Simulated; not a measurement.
# Sb2Nb6, a composed functional: a self-consistent calculation at fixed positions

Program: an electronic-structure code (development build), plane waves with its own PAW datasets. The cell matches entry 1538075 of the Crystallography Open Database, at 1.048 times its volume per atom.

## Input

Lengths are in Å, energies in eV and positions fractional. Keys for the starting density, mixing and convergence are left out.

```yaml
crystal:
  lattice:
    - [5.348134, 0.0, 0.0]
    - [0.0, 5.348134, 0.0]
    - [0.0, 0.0, 5.348134]
  atoms:
    - { symbol: Sb, position: [0.0, 0.0, 0.0] }
    - { symbol: Sb, position: [0.5, 0.5, 0.5] }
    - { symbol: Nb, position: [0.25, 0.0, 0.5] }
    - { symbol: Nb, position: [0.5, 0.75, 0.0] }
    - { symbol: Nb, position: [0.75, 0.0, 0.5] }
    - { symbol: Nb, position: [0.5, 0.25, 0.0] }
    - { symbol: Nb, position: [0.0, 0.5, 0.75] }
    - { symbol: Nb, position: [0.0, 0.5, 0.25] }
kpoints:
  mp_grid: { grid: [2, 2, 2], shift: [0, 0, 0] }
magnetization:
  spin_polarized: false
scf:
  occupations: { method: fermi_dirac, width: 0.0131 }
hamiltonian:
  pseudopotentials: { kind: paw }
  xc: { exchange: pbesol, correlation: pbesol, exx: { coeff: 0.294 } }
basis:
  ecutwfc: 420
```

## Result

The hybrid ran on the mesh above. Its free energy and density were then corrected to a 4×4×4 mesh, by adding the change that a PBEsol run showed between the two meshes.

- Free energy: -39976.0575 eV per cell, -4997.0072 eV per atom (its zero depends on the PAW datasets)
- Valence electrons: 108
- k-points at the start of the run: 4
- Spin: not polarised

Electrons near each atom are the smooth valence density's integral over a sphere (radii in Å: Sb 1.40, Nb 1.40). The spheres may overlap, only waves up to 11 Å⁻¹ are summed, and the values aren't ionic charges.

| Atom | Electrons |
|---|---|
| Sb 1 | 13.33 |
| Sb 2 | 13.33 |
| Nb 3 | 11.36 |
| Nb 4 | 11.36 |
| Nb 5 | 11.36 |
| Nb 6 | 11.36 |
| Nb 7 | 11.36 |
| Nb 8 | 11.36 |

Long-wave Fourier components of the smooth valence density, as its integral over the cell times exp(-iG·r), in electrons:

| h k l | d, Å | Re | Im |
|---|---|---|---|
| 0 1 1 | 3.782 | 3.98 | 0.00 |
| 0 1 -1 | 3.782 | 3.98 | 0.00 |
| 1 0 1 | 3.782 | 3.98 | 0.00 |
| 1 0 -1 | 3.782 | 3.98 | 0.00 |
| 1 1 0 | 3.782 | 3.98 | 0.00 |
| 1 -1 0 | 3.782 | 3.98 | 0.00 |
| 0 0 2 | 2.674 | 27.9 | 0.00 |
| 0 2 0 | 2.674 | 27.9 | 0.00 |
| 2 0 0 | 2.674 | 27.9 | 0.00 |
| 0 1 2 | 2.392 | 19.7 | 0.00 |
| 0 1 -2 | 2.392 | 19.7 | 0.00 |
| 0 2 1 | 2.392 | -19.7 | 0.00 |
| 0 2 -1 | 2.392 | -19.7 | 0.00 |
| 1 0 2 | 2.392 | -19.7 | 0.00 |

This state isn't known to be the ground state.
